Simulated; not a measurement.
# Mo2Rb4S8, a composed functional: a self-consistent calculation at fixed positions

Program: an electronic-structure code (development build), plane waves with its own PAW datasets. The cell is a known structure type with other elements put in, at an estimated volume. It was generated, and needn't be a real material.

## Input

Lengths are in Å, energies in eV and positions fractional. Keys for the starting density, mixing and convergence are left out.

```yaml
crystal:
  lattice:
    - [0.0, 7.00987579, 0.0]
    - [7.18644026, -3.5049384, 0.0]
    - [3.80408795, 0.0, -7.9255432]
  atoms:
    - { symbol: Mo, position: [0.174, 0.348, 0.773] }
    - { symbol: Mo, position: [0.826, 0.652, 0.227] }
    - { symbol: Rb, position: [0.515, 0.03, 0.763] }
    - { symbol: Rb, position: [0.485, 0.97, 0.237] }
    - { symbol: S, position: [0.336, 0.672, 0.623] }
    - { symbol: S, position: [0.664, 0.328, 0.377] }
    - { symbol: S, position: [0.084, 0.168, 0.649] }
    - { symbol: S, position: [0.916, 0.832, 0.351] }
    - { symbol: Rb, position: [0.848, 0.696, 0.731] }
    - { symbol: Rb, position: [0.152, 0.304, 0.269] }
    - { symbol: S, position: [0.38, 0.282, 0.926] }
    - { symbol: S, position: [0.098, 0.718, 0.074] }
    - { symbol: S, position: [0.62, 0.718, 0.074] }
    - { symbol: S, position: [0.902, 0.282, 0.926] }
kpoints:
  mp_grid: { grid: [3, 3, 3], shift: [0.0, 0.5, 0.5] }
magnetization:
  spin_polarized: false
scf:
  occupations: { method: fermi_dirac }
  lower_state_search: "off"
hamiltonian:
  pseudopotentials: { kind: paw }
  xc: { exchange: r2scan, correlation: pbe }
basis:
  ecutwfc: 500
```

## Result

- Free energy: -30305.1264 eV per cell, -2164.6519 eV per atom (its zero depends on the PAW datasets)
- Energy extrapolated to zero smearing: -30305.1264 eV per cell
- Valence electrons: 112
- k-points at the start of the run: 10
- Spin: not polarised

Electrons near each atom are the smooth valence density's integral over a sphere (radii in Å: Mo 1.40, Rb 1.40, S 1.32). The spheres may overlap, only waves up to 11 Å⁻¹ are summed, and the values aren't ionic charges.

| Atom | Electrons |
|---|---|
| Mo 1 | 13.72 |
| Mo 2 | 13.72 |
| Rb 3 | 7.49 |
| Rb 4 | 7.49 |
| S 5 | 5.55 |
| S 6 | 5.55 |
| S 7 | 5.72 |
| S 8 | 5.72 |
| Rb 9 | 7.49 |
| Rb 10 | 7.49 |
| S 11 | 5.61 |
| S 12 | 5.61 |
| S 13 | 5.61 |
| S 14 | 5.61 |

Long-wave Fourier components of the smooth valence density, as its integral over the cell times exp(-iG·r), in electrons:

| h k l | d, Å | Re | Im |
|---|---|---|---|
| 0 0 1 | 7.926 | 8.27 | 0.00 |
| 0 1 1 | 6.610 | 15.0 | 0.00 |
| 0 1 0 | 6.479 | -8.34 | 0.00 |
| 1 0 0 | 6.165 | 9.26 | 0.00 |
| 1 -1 0 | 6.165 | 9.26 | 0.00 |
| 1 -1 -1 | 5.439 | 16.6 | 0.00 |
| 1 0 1 | 5.439 | 16.6 | 0.00 |
| 1 0 -1 | 4.443 | -17.0 | 0.00 |
| 1 -1 1 | 4.443 | -17.0 | 0.00 |
| 0 1 2 | 4.311 | 21.4 | 0.00 |
| 0 1 -1 | 4.203 | -17.9 | 0.00 |
| 0 0 2 | 3.963 | -33.0 | 0.00 |
| 1 -2 -1 | 3.935 | -10.6 | 0.00 |
| 1 1 1 | 3.935 | -10.6 | 0.00 |

This state isn't known to be the ground state.
